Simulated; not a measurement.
# NRh2Si2Co2Cl4, a composed functional: a self-consistent calculation at fixed positions

Program: an electronic-structure code (development build), plane waves with its own PAW datasets. The cell is a stack of two films. It was generated, and needn't be a real material.

## Input

Lengths are in Å, energies in eV and positions fractional. Keys for the starting density, mixing and convergence are left out.

```yaml
crystal:
  lattice:
    - [3.636852, 0.038957, -0.074538]
    - [1.760308, -5.625857, -0.084542]
    - [-0.214957, 0.091385, 10.766998]
  atoms:
    - { symbol: "N", position: [0.870369, 0.607049, 0.096953] }
    - { symbol: Rh, position: [0.103119, 0.047095, 0.022032] }
    - { symbol: Rh, position: [0.580288, 0.187971, 0.173825] }
    - { symbol: Si, position: [0.144604, 0.961139, 0.205017] }
    - { symbol: Si, position: [0.371614, 0.537482, 0.286611] }
    - { symbol: Co, position: [0.064535, 0.102093, 0.612653] }
    - { symbol: Co, position: [0.532459, 0.18974, 0.920493] }
    - { symbol: Cl, position: [0.69611, 0.830373, 0.538498] }
    - { symbol: Cl, position: [0.157161, 0.936041, 0.856434] }
    - { symbol: Cl, position: [0.981021, 0.290519, 0.382704] }
    - { symbol: Cl, position: [0.465729, 0.357675, 0.695129] }
kpoints:
  mp_grid: { grid: [5, 3, 2], shift: [0.0, 0.5, 0.0] }
magnetization:
  spin_polarized: false
scf:
  occupations: { method: fermi_dirac }
  lower_state_search: "off"
hamiltonian:
  pseudopotentials: { kind: paw }
  xc: { exchange: { b88: 0.4, rpw86: 0.6 }, correlation: vwn5 }
basis:
  ecutwfc: 420
```

## Result

- Free energy: -29459.3234 eV per cell, -2678.1203 eV per atom (its zero depends on the PAW datasets)
- Energy extrapolated to zero smearing: -29459.0744 eV per cell
- Valence electrons: 109
- k-points at the start of the run: 16
- Spin: not polarised

Electrons near each atom are the smooth valence density's integral over a sphere (radii in Å: N 1.02, Rh 1.40, Si 1.40, Co 1.39, Cl 1.28). The spheres may overlap, only waves up to 11 Å⁻¹ are summed, and the values aren't ionic charges.

| Atom | Electrons |
|---|---|
| N 1 | 4.27 |
| Rh 2 | 17.43 |
| Rh 3 | 16.70 |
| Si 4 | 4.35 |
| Si 5 | 3.11 |
| Co 6 | 16.09 |
| Co 7 | 16.70 |
| Cl 8 | 6.19 |
| Cl 9 | 6.91 |
| Cl 10 | 6.25 |
| Cl 11 | 6.20 |

Long-wave Fourier components of the smooth valence density, as its integral over the cell times exp(-iG·r), in electrons:

| h k l | d, Å | Re | Im |
|---|---|---|---|
| 0 0 1 | 10.759 | 20.3 | 0.77 |
| 0 1 0 | 5.644 | 37.1 | -39.9 |
| 0 0 2 | 5.380 | 13.2 | -17.9 |
| 0 1 -1 | 5.034 | 12.2 | -19.3 |
| 0 1 1 | 4.962 | 13.2 | -3.47 |
| 0 1 -2 | 3.929 | 19.0 | 9.61 |
| 0 1 2 | 3.860 | 12.1 | -8.41 |
| 0 0 3 | 3.586 | 5.17 | 19.4 |
| 1 0 0 | 3.481 | 1.56 | -3.29 |
| 1 1 0 | 3.438 | 11.9 | 1.24 |
| 1 0 -1 | 3.345 | -21.0 | -4.98 |
| 1 1 -1 | 3.317 | -2.17 | 10.3 |
| 1 0 1 | 3.280 | -4.10 | 1.48 |
| 1 1 1 | 3.234 | 8.22 | 19.4 |

This state isn't known to be the ground state.
